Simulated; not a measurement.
# Te4CdAl2, PBE: a self-consistent calculation at fixed positions

Program: an electronic-structure code (development build), plane waves with its own PAW datasets. The cell is strained, with displaced atoms. It was generated, and needn't be a real material.

## Input

Lengths are in Å, energies in eV and positions fractional. Keys for the starting density, mixing and convergence are left out.

```yaml
crystal:
  lattice:
    - [-0.016736, 6.109385, -0.120944]
    - [6.073843, -0.016736, -0.025684]
    - [3.054639, 3.16916, -6.187584]
  atoms:
    - { symbol: Te, position: [0.355036, 0.34686, 0.76801] }
    - { symbol: Te, position: [0.617627, 0.126104, 0.252518] }
    - { symbol: Te, position: [0.856227, 0.865008, 0.762282] }
    - { symbol: Te, position: [0.131905, 0.627219, 0.248907] }
    - { symbol: Cd, position: [0.94464, 0.004866, 0.029678] }
    - { symbol: Al, position: [0.756646, 0.251823, 0.483901] }
    - { symbol: Al, position: [0.48947, 0.513585, 0.995678] }
kpoints:
  mp_grid: { grid: [4, 4, 3], shift: [0.0, 0.5, 0.0] }
magnetization:
  spin_polarized: false
scf:
  occupations: { method: fermi_dirac }
  lower_state_search: "off"
hamiltonian:
  pseudopotentials: { kind: paw }
  xc: pbe
basis:
  ecutwfc: 420
```

## Result

- Free energy: -37250.8737 eV per cell, -5321.5534 eV per atom (its zero depends on the PAW datasets)
- Energy extrapolated to zero smearing: -37250.8737 eV per cell
- Valence electrons: 90
- k-points at the start of the run: 24
- Spin: not polarised

Electrons near each atom are the smooth valence density's integral over a sphere (radii in Å: Te 1.40, Cd 1.40, Al 1.40). The spheres may overlap, only waves up to 11 Å⁻¹ are summed, and the values aren't ionic charges.

| Atom | Electrons |
|---|---|
| Te 1 | 14.21 |
| Te 2 | 14.37 |
| Te 3 | 14.25 |
| Te 4 | 14.24 |
| Cd 5 | 19.09 |
| Al 6 | 2.02 |
| Al 7 | 2.13 |

Long-wave Fourier components of the smooth valence density, as the integral over the cell of the density times exp(-iG·r), in electrons:

| h k l | d, Å | Re | Im |
|---|---|---|---|
| 0 0 1 | 6.111 | 20.0 | -3.52 |
| 1 0 1 | 5.551 | 14.7 | 1.29 |
| 0 1 1 | 5.458 | 15.7 | -1.08 |
| 0 1 0 | 5.420 | 16.8 | -2.90 |
| 1 0 0 | 5.377 | 13.9 | 6.50 |
| 1 -1 0 | 4.318 | 14.8 | 5.97 |
| 1 1 1 | 4.294 | 16.1 | -1.79 |
| 1 1 2 | 3.571 | 17.3 | -43.9 |
| 1 -1 1 | 3.564 | 18.1 | 46.0 |
| 1 -1 -1 | 3.490 | 16.4 | -34.5 |
| 1 1 0 | 3.458 | 10.6 | 46.1 |
| 1 0 2 | 3.453 | 14.5 | -0.06 |
| 0 1 2 | 3.397 | 12.8 | -5.63 |
| 0 1 -1 | 3.370 | 12.7 | 1.81 |

This state isn't known to be the ground state.
